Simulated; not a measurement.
# Os4Lu2Si4, PBE: a self-consistent calculation at fixed positions

Program: an electronic-structure code (development build), plane waves with its own PAW datasets. The cell is a slab in vacuum. It was generated, and needn't be a real material.

## Input

Lengths are in Å, energies in eV and positions fractional. Keys for the starting density, mixing and convergence are left out.

```yaml
crystal:
  lattice:
    - [4.177041, 0.0, 0.0]
    - [-0.147112, -4.143609, 0.0]
    - [0.0, 0.0, 21.708079]
  atoms:
    - { symbol: Os, position: [0.693355, 0.197199, 0.025619], spin: 2.0 }
    - { symbol: Os, position: [0.214586, 0.742918, 0.23866], spin: 2.0 }
    - { symbol: Os, position: [0.170394, 0.677114, 0.027402], spin: 2.0 }
    - { symbol: Os, position: [0.742598, 0.197618, 0.244756], spin: -2.0 }
    - { symbol: Lu, position: [0.728337, 0.706809, 0.130001] }
    - { symbol: Lu, position: [0.237945, 0.222011, 0.357036] }
    - { symbol: Si, position: [0.215094, 0.204011, 0.190831] }
    - { symbol: Si, position: [0.754255, 0.74816, 0.406236] }
    - { symbol: Si, position: [0.230238, 0.198183, 0.081565] }
    - { symbol: Si, position: [0.712595, 0.733174, 0.301636] }
kpoints:
  mp_grid: { grid: [4, 4, 1], shift: [0.0, 0.5, 0.0] }
magnetization:
  spin_polarized: true
scf:
  occupations: { method: gaussian, width: 0.0237 }
hamiltonian:
  pseudopotentials: { kind: paw }
  xc: pbe
basis:
  ecutwfc: 420
```

## Result

- Free energy: -77545.0651 eV per cell, -7754.5065 eV per atom (its zero depends on the PAW datasets)
- Energy extrapolated to zero smearing: -77545.0637 eV per cell
- Valence electrons: 130
- k-points at the start of the run: 8
- Spin: collinear
- Total spin moment of the cell: about 0.2 μB

Electrons near each atom are the smooth valence density's integral over a sphere (radii in Å: Os 1.40, Lu 1.40, Si 1.40). The spheres may overlap, only waves up to 11 Å⁻¹ are summed, and the values aren't ionic charges. The spin moments are the program's own, from other spheres that don't overlap.

| Atom | Electrons | Spin moment, μB |
|---|---|---|
| Os 1 | 14.73 | 0.01 |
| Os 2 | 15.19 | 0.01 |
| Os 3 | 14.77 | 0.02 |
| Os 4 | 15.17 | 0.03 |
| Lu 5 | 22.86 | 0.00 |
| Lu 6 | 22.73 | 0.01 |
| Si 7 | 4.43 | 0.00 |
| Si 8 | 3.16 | 0.02 |
| Si 9 | 4.17 | 0.00 |
| Si 10 | 4.06 | 0.00 |

Long-wave Fourier components of the smooth valence density, as its integral over the cell times exp(-iG·r), in electrons:

| h k l | d, Å | Re | Im |
|---|---|---|---|
| 0 0 1 | 21.708 | 34.7 | -85.7 |
| 0 0 2 | 10.854 | -10.7 | -13.8 |
| 0 0 3 | 7.236 | 24.2 | -13.1 |
| 0 0 4 | 5.427 | 3.49 | -18.3 |
| 0 0 5 | 4.342 | 14.9 | -5.81 |
| 1 0 0 | 4.174 | 2.68 | 0.96 |
| 0 1 0 | 4.144 | 1.08 | -0.03 |
| 1 0 1 | 4.099 | -1.26 | 19.5 |
| 1 0 -1 | 4.099 | -0.03 | 22.9 |
| 0 1 1 | 4.070 | -6.57 | 17.9 |
| 0 1 -1 | 4.070 | -5.86 | 22.9 |
| 1 0 2 | 3.896 | 31.0 | 5.60 |
| 1 0 -2 | 3.896 | -32.2 | 0.70 |
| 0 1 2 | 3.871 | 27.9 | 9.55 |

This state isn't known to be the ground state.
